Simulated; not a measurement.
# Sb2PrNi2, PBE +U: a self-consistent calculation at fixed positions

Program: an electronic-structure code (development build), plane waves with its own PAW datasets. The cell is strained, with displaced atoms. It was generated, and needn't be a real material.

## Input

Lengths are in Å, energies in eV and positions fractional. Keys for the starting density, mixing and convergence are left out.

```yaml
crystal:
  lattice:
    - [0.089465, 4.332272, 0.034015]
    - [4.429739, 0.089465, 0.064662]
    - [2.186278, 2.172297, -4.946391]
  atoms:
    - { symbol: Sb, position: [0.384183, 0.379885, 0.249886] }
    - { symbol: Sb, position: [0.650616, 0.61829, 0.717169] }
    - { symbol: Pr, position: [0.994829, 0.01095, 0.010352] }
    - { symbol: Ni, position: [0.774029, 0.2625, 0.492146] }
    - { symbol: Ni, position: [0.238358, 0.754935, 0.500785] }
kpoints:
  mp_grid: { grid: [5, 5, 4], shift: [0.0, 0.0, 0.5] }
magnetization:
  spin_polarized: true
scf:
  occupations: { method: gaussian, width: 0.1711 }
hamiltonian:
  pseudopotentials: { kind: paw }
  xc: pbe
  hubbard:
    projectors: all-electron-ortho-atomic
    sites: [{ species: Pr, l: f, u_eff: 2.3 }]
basis:
  ecutwfc: 420
```

## Result

- Free energy: -31584.9097 eV per cell, -6316.9819 eV per atom (its zero depends on the PAW datasets)
- Energy extrapolated to zero smearing: -31584.8969 eV per cell
- Valence electrons: 79
- k-points at the start of the run: 50
- Spin: collinear
- Total spin moment of the cell: about 2.1 μB

Electrons near each atom are the smooth valence density's integral over a sphere (radii in Å: Sb 1.40, Pr 1.40, Ni 1.38). The spheres may overlap, only waves up to 11 Å⁻¹ are summed, and the values aren't ionic charges. The spin moments are the program's own, from other spheres that don't overlap.

| Atom | Electrons | Spin moment, μB |
|---|---|---|
| Sb 1 | 13.47 | -0.01 |
| Sb 2 | 13.51 | -0.01 |
| Pr 3 | 10.42 | 2.07 |
| Ni 4 | 17.94 | -0.02 |
| Ni 5 | 17.91 | -0.02 |

Eigenvalues of the Hubbard occupation matrices (spin up; spin down):

- Pr 3 4f: 0.01 0.01 0.01 0.02 0.11 0.99 0.99; 0.01 0.01 0.01 0.01 0.01 0.01 0.02

Long-wave Fourier components of the smooth valence density, as the integral over the cell of the density times exp(-iG·r), in electrons:

| h k l | d, Å | Re | Im |
|---|---|---|---|
| 0 0 1 | 4.994 | -25.6 | -1.58 |
| 0 1 0 | 4.090 | -8.90 | -0.61 |
| 0 1 1 | 4.004 | -5.37 | -2.47 |
| 1 0 0 | 3.994 | -3.23 | 1.71 |
| 1 0 1 | 3.951 | -9.33 | -0.12 |
| 1 1 1 | 3.159 | -3.40 | 1.39 |
| 1 -1 0 | 3.034 | -4.08 | -1.92 |
| 1 1 0 | 2.708 | 30.1 | -2.55 |
| 0 1 -1 | 2.698 | 18.2 | -1.31 |
| 1 0 -1 | 2.658 | 13.6 | -2.05 |
| 1 1 2 | 2.633 | 26.8 | -2.32 |
| 0 1 2 | 2.624 | 18.3 | 1.95 |
| 1 0 2 | 2.620 | 18.6 | 0.81 |
| 1 -1 1 | 2.604 | 29.4 | 1.14 |

This state isn't known to be the ground state. An open f shell has many self-consistent states, and a run often ends in a higher one.
